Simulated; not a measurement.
# N2Zn2S2O2, PBE: a self-consistent calculation at fixed positions

Program: an electronic-structure code (development build), plane waves with its own PAW datasets. The cell is a known structure type with other elements put in, at an estimated volume. It was generated, and needn't be a real material.

## Input

Lengths are in Å, energies in eV and positions fractional. Keys for the starting density, mixing and convergence are left out.

```yaml
crystal:
  lattice:
    - [3.389276, 0.0, 0.0]
    - [1.694638, -5.498132, 0.0]
    - [0.0, 0.0, -5.233322]
  atoms:
    - { symbol: "N", position: [0.39205, 0.2159, 0.75] }
    - { symbol: "N", position: [0.60795, 0.7841, 0.25] }
    - { symbol: Zn, position: [0.09778, 0.80444, 0.75] }
    - { symbol: Zn, position: [0.90222, 0.19556, 0.25] }
    - { symbol: S, position: [0.69394, 0.61212, 0.75] }
    - { symbol: S, position: [0.30606, 0.38788, 0.25] }
    - { symbol: O, position: [0.0, 0.0, 0.0] }
    - { symbol: O, position: [0.0, 0.0, 0.5] }
kpoints:
  mp_grid: { grid: [6, 4, 4], shift: [0.0, 0.0, 0.5] }
magnetization:
  spin_polarized: false
scf:
  occupations: { method: fermi_dirac }
  lower_state_search: "off"
hamiltonian:
  pseudopotentials: { kind: paw }
  xc: pbe
basis:
  ecutwfc: 420
```

## Result

- Free energy: -10325.3401 eV per cell, -1290.6675 eV per atom (its zero depends on the PAW datasets)
- Energy extrapolated to zero smearing: -10325.2379 eV per cell
- Valence electrons: 58
- k-points at the start of the run: 28
- Spin: not polarised

Electrons near each atom are the smooth valence density's integral over a sphere (radii in Å: N 1.02, Zn 1.40, S 1.32, O 0.95). The spheres may overlap, only waves up to 11 Å⁻¹ are summed, and the values aren't ionic charges.

| Atom | Electrons |
|---|---|
| N 1 | 4.08 |
| N 2 | 4.08 |
| Zn 3 | 13.68 |
| Zn 4 | 13.68 |
| S 5 | 5.54 |
| S 6 | 5.54 |
| O 7 | 5.71 |
| O 8 | 5.71 |

Long-wave Fourier components of the smooth valence density, as its integral over the cell times exp(-iG·r), in electrons:

| h k l | d, Å | Re | Im |
|---|---|---|---|
| 0 1 0 | 5.498 | 12.8 | 0.00 |
| 0 1 1 | 3.791 | -14.8 | 0.00 |
| 0 1 -1 | 3.791 | 14.8 | 0.00 |
| 1 0 0 | 3.239 | 16.2 | 0.00 |
| 1 1 0 | 3.239 | 16.2 | 0.00 |
| 1 0 1 | 2.754 | 8.80 | 0.00 |
| 1 0 -1 | 2.754 | -8.80 | 0.00 |
| 1 1 1 | 2.754 | -8.80 | 0.00 |
| 1 1 -1 | 2.754 | 8.80 | 0.00 |
| 0 2 0 | 2.749 | -8.85 | 0.00 |
| 0 0 2 | 2.617 | -17.0 | 0.00 |
| 1 2 0 | 2.489 | 8.92 | 0.00 |
| 1 -1 0 | 2.489 | 8.92 | 0.00 |
| 0 2 1 | 2.434 | -3.86 | 0.00 |

This state isn't known to be the ground state.
